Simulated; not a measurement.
# Cu3SbSe4, r2SCAN +U: a self-consistent calculation at fixed positions

Program: an electronic-structure code (development build), plane waves with its own PAW datasets. The cell matches entry 8104120 of the Crystallography Open Database, at 1.040 times its volume per atom.

## Input

Lengths are in Å, energies in eV and positions fractional. Keys for the starting density, mixing and convergence are left out.

```yaml
crystal:
  lattice:
    - [0.0, 5.734799, 0.0]
    - [5.734799, 0.0, 0.0]
    - [2.867399, 2.867399, -5.713626]
  atoms:
    - { symbol: Cu, position: [0.5, 0.5, 0.0] }
    - { symbol: Sb, position: [0.0, 0.0, 0.0] }
    - { symbol: Se, position: [0.61081, 0.61081, 0.26258] }
    - { symbol: Se, position: [0.38919, 0.87339, 0.73742] }
    - { symbol: Se, position: [0.12661, 0.12661, 0.26258] }
    - { symbol: Se, position: [0.87339, 0.38919, 0.73742] }
    - { symbol: Cu, position: [0.75, 0.25, 0.5] }
    - { symbol: Cu, position: [0.25, 0.75, 0.5] }
kpoints:
  mp_grid: { grid: [4, 4, 3], shift: [0.0, 0.0, 0.5] }
magnetization:
  spin_polarized: false
scf:
  occupations: { method: fermi_dirac }
  lower_state_search: "off"
hamiltonian:
  pseudopotentials: { kind: paw }
  xc: r2scan
  hubbard:
    projectors: all-electron-ortho-atomic
    sites: [{ species: Cu, l: d, u_eff: 6.57 }]
basis:
  ecutwfc: 500
```

## Result

- Free energy: -48305.6898 eV per cell, -6038.2112 eV per atom (its zero depends on the PAW datasets)
- Energy extrapolated to zero smearing: -48305.6823 eV per cell
- Valence electrons: 136
- k-points at the start of the run: 17
- Spin: not polarised

Electrons near each atom are the smooth valence density's integral over a sphere (radii in Å: Cu 1.40, Sb 1.40, Se 1.40). The spheres may overlap, only waves up to 11 Å⁻¹ are summed, and the values aren't ionic charges.

| Atom | Electrons |
|---|---|
| Cu 1 | 18.52 |
| Sb 2 | 13.05 |
| Se 3 | 15.08 |
| Se 4 | 15.08 |
| Se 5 | 15.08 |
| Se 6 | 15.08 |
| Cu 7 | 18.59 |
| Cu 8 | 18.59 |

Eigenvalues of the Hubbard occupation matrices (for one spin):

- Cu 1 3d: 0.99 0.99 0.99 0.99 1.00
- Cu 7 3d: 0.98 0.99 0.99 0.99 0.99
- Cu 8 3d: 0.98 0.99 0.99 0.99 0.99

Long-wave Fourier components of the smooth valence density, as its integral over the cell times exp(-iG·r), in electrons:

| h k l | d, Å | Re | Im |
|---|---|---|---|
| 0 0 1 | 5.714 | -9.51 | 0.00 |
| 0 1 0 | 5.126 | -7.11 | 0.00 |
| 0 1 1 | 5.126 | -7.11 | 0.00 |
| 1 0 0 | 5.126 | -7.11 | 0.00 |
| 1 0 1 | 5.126 | -7.11 | 0.00 |
| 1 1 1 | 4.055 | -5.61 | 0.00 |
| 1 -1 0 | 4.055 | -5.61 | 0.00 |
| 1 1 0 | 3.307 | 55.1 | -45.9 |
| 1 1 2 | 3.307 | 55.1 | 45.9 |
| 1 -1 1 | 3.307 | 55.1 | -45.9 |
| 1 -1 -1 | 3.307 | 55.1 | 45.9 |
| 0 1 2 | 3.173 | -4.22 | 0.00 |
| 0 1 -1 | 3.173 | -4.22 | 0.00 |
| 1 0 2 | 3.173 | -4.22 | 0.00 |

This state isn't known to be the ground state.
